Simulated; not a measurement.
# Se4SnCdCu2, a composed functional: a self-consistent calculation at fixed positions

Program: an electronic-structure code (development build), plane waves with its own PAW datasets. The cell is strained, with displaced atoms. It was generated, and needn't be a real material.

## Input

Lengths are in Å, energies in eV and positions fractional. Keys for the starting density, mixing and convergence are left out.

```yaml
crystal:
  lattice:
    - [-0.052042, 5.952984, 0.009229]
    - [5.931911, -0.052042, -0.079982]
    - [3.01811, 2.94145, -5.814243]
  atoms:
    - { symbol: Se, position: [0.400867, 0.42998, 0.719724] }
    - { symbol: Se, position: [0.597684, 0.091884, 0.281354] }
    - { symbol: Se, position: [0.852623, 0.873196, 0.764138] }
    - { symbol: Se, position: [0.143624, 0.63466, 0.271229] }
    - { symbol: Sn, position: [0.511948, 0.507945, 0.011354] }
    - { symbol: Cd, position: [0.989356, 0.99064, 0.033245] }
    - { symbol: Cu, position: [0.750771, 0.280173, 0.470298] }
    - { symbol: Cu, position: [0.251362, 0.777493, 0.495884] }
kpoints:
  mp_grid: { grid: [4, 4, 3], shift: [0.5, 0.0, 0.5] }
magnetization:
  spin_polarized: false
scf:
  occupations: { method: fermi_dirac, width: 0.0138 }
  lower_state_search: "off"
hamiltonian:
  pseudopotentials: { kind: paw }
  xc: { exchange: { pbe: 0.87, slater: 0.13 }, correlation: pbe }
basis:
  ecutwfc: 420
```

## Result

- Free energy: -49265.3188 eV per cell, -6158.1648 eV per atom (its zero depends on the PAW datasets)
- Energy extrapolated to zero smearing: -49265.3188 eV per cell
- Valence electrons: 136
- k-points at the start of the run: 24
- Spin: not polarised

Electrons near each atom are the smooth valence density's integral over a sphere (radii in Å: Se 1.40, Sn 1.40, Cd 1.40, Cu 1.40). The spheres may overlap, only waves up to 11 Å⁻¹ are summed, and the values aren't ionic charges.

| Atom | Electrons |
|---|---|
| Se 1 | 15.02 |
| Se 2 | 15.19 |
| Se 3 | 15.14 |
| Se 4 | 15.11 |
| Sn 5 | 12.35 |
| Cd 6 | 18.76 |
| Cu 7 | 18.33 |
| Cu 8 | 18.69 |

Long-wave Fourier components of the smooth valence density, as its integral over the cell times exp(-iG·r), in electrons:

| h k l | d, Å | Re | Im |
|---|---|---|---|
| 0 0 1 | 5.777 | -11.9 | -8.03 |
| 0 1 1 | 5.334 | 4.36 | -3.89 |
| 1 0 0 | 5.297 | 0.19 | 2.10 |
| 1 0 1 | 5.285 | 6.61 | 1.70 |
| 0 1 0 | 5.219 | 5.22 | 8.45 |
| 1 -1 0 | 4.238 | -6.50 | -0.61 |
| 1 1 1 | 4.165 | -7.00 | 0.98 |
| 1 -1 -1 | 3.452 | 59.2 | -41.2 |
| 1 1 2 | 3.406 | 45.8 | -51.5 |
| 1 -1 1 | 3.383 | 52.5 | 50.2 |
| 1 1 0 | 3.351 | 54.5 | 38.9 |
| 0 1 2 | 3.271 | 6.49 | -2.29 |
| 1 0 -1 | 3.238 | 10.9 | 6.24 |
| 1 0 2 | 3.229 | -0.48 | -1.26 |

This state isn't known to be the ground state.
